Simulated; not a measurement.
# Br6P6, r2SCAN with spin-orbit coupling: a self-consistent calculation at fixed positions

Program: an electronic-structure code (development build), plane waves with its own PAW datasets. The cell is a known structure type with other elements put in, then strained and with its atoms displaced. It was generated, and needn't be a real material.

## Input

Lengths are in Å, energies in eV and positions fractional. Keys for the starting density, mixing and convergence are left out.

```yaml
crystal:
  lattice:
    - [4.001926, 4.59814, -0.128143]
    - [4.139545, -4.720449, 0.023779]
    - [1.453632, 0.103515, -7.48278]
  atoms:
    - { symbol: Br, position: [0.139532, 0.840471, 0.995453] }
    - { symbol: Br, position: [0.881462, 0.135478, 0.502116] }
    - { symbol: Br, position: [0.645297, 0.35332, 0.910173] }
    - { symbol: Br, position: [0.358072, 0.66464, 0.421826] }
    - { symbol: P, position: [0.150416, 0.091895, 0.691273] }
    - { symbol: P, position: [0.107169, 0.162515, 0.189348] }
    - { symbol: P, position: [0.030634, 0.45203, 0.993197] }
    - { symbol: P, position: [0.470646, 0.056814, 0.482521] }
    - { symbol: P, position: [0.416159, 0.326968, 0.201339] }
    - { symbol: P, position: [0.331383, 0.417001, 0.702958] }
    - { symbol: Br, position: [0.624135, 0.875748, 0.927781] }
    - { symbol: Br, position: [0.875105, 0.626566, 0.425662] }
kpoints:
  mp_grid: { grid: [3, 3, 3], shift: [0.0, 0.0, 0.5] }
magnetization:
  noncollinear: true
  spin_orbit: true
scf:
  occupations: { method: fermi_dirac }
hamiltonian:
  pseudopotentials: { kind: paw_fr }
  xc: r2scan
basis:
  ecutwfc: 500
```

## Result

- Free energy: -21282.8846 eV per cell, -1773.5737 eV per atom (its zero depends on the PAW datasets)
- Energy extrapolated to zero smearing: -21282.7569 eV per cell
- Valence electrons: 72
- k-points at the start of the run: 14
- Spin: spinor wavefunctions, with every site's spin moment under 0.01 μB

Electrons near each atom are the smooth valence density's integral over a sphere (radii in Å: Br 1.40, P 1.39). The spheres may overlap, only waves up to 11 Å⁻¹ are summed, and the values aren't ionic charges.

| Atom | Electrons |
|---|---|
| Br 1 | 6.08 |
| Br 2 | 6.16 |
| Br 3 | 6.09 |
| Br 4 | 6.02 |
| P 5 | 4.53 |
| P 6 | 4.65 |
| P 7 | 4.24 |
| P 8 | 4.20 |
| P 9 | 4.54 |
| P 10 | 4.32 |
| Br 11 | 6.02 |
| Br 12 | 6.02 |

Long-wave Fourier components of the smooth valence density, as its integral over the cell times exp(-iG·r), in electrons:

| h k l | d, Å | Re | Im |
|---|---|---|---|
| 0 0 1 | 7.460 | -0.06 | 0.29 |
| 0 1 0 | 6.164 | 0.55 | -3.99 |
| 1 0 0 | 5.950 | 0.78 | -4.30 |
| 0 1 1 | 5.104 | 1.27 | 2.39 |
| 1 0 1 | 5.104 | -2.63 | -2.20 |
| 1 -1 0 | 4.656 | 1.51 | -0.18 |
| 0 1 -1 | 4.464 | -2.20 | -1.86 |
| 1 0 -1 | 4.302 | 1.35 | 2.01 |
| 1 -1 1 | 4.011 | -1.84 | -4.45 |
| 1 1 0 | 3.984 | 2.05 | -0.28 |
| 1 -1 -1 | 3.892 | 0.07 | -4.64 |
| 1 1 1 | 3.857 | -0.54 | 1.90 |
| 0 0 2 | 3.730 | 13.3 | 7.66 |
| 1 0 2 | 3.441 | -4.80 | 2.13 |

This state isn't known to be the ground state.
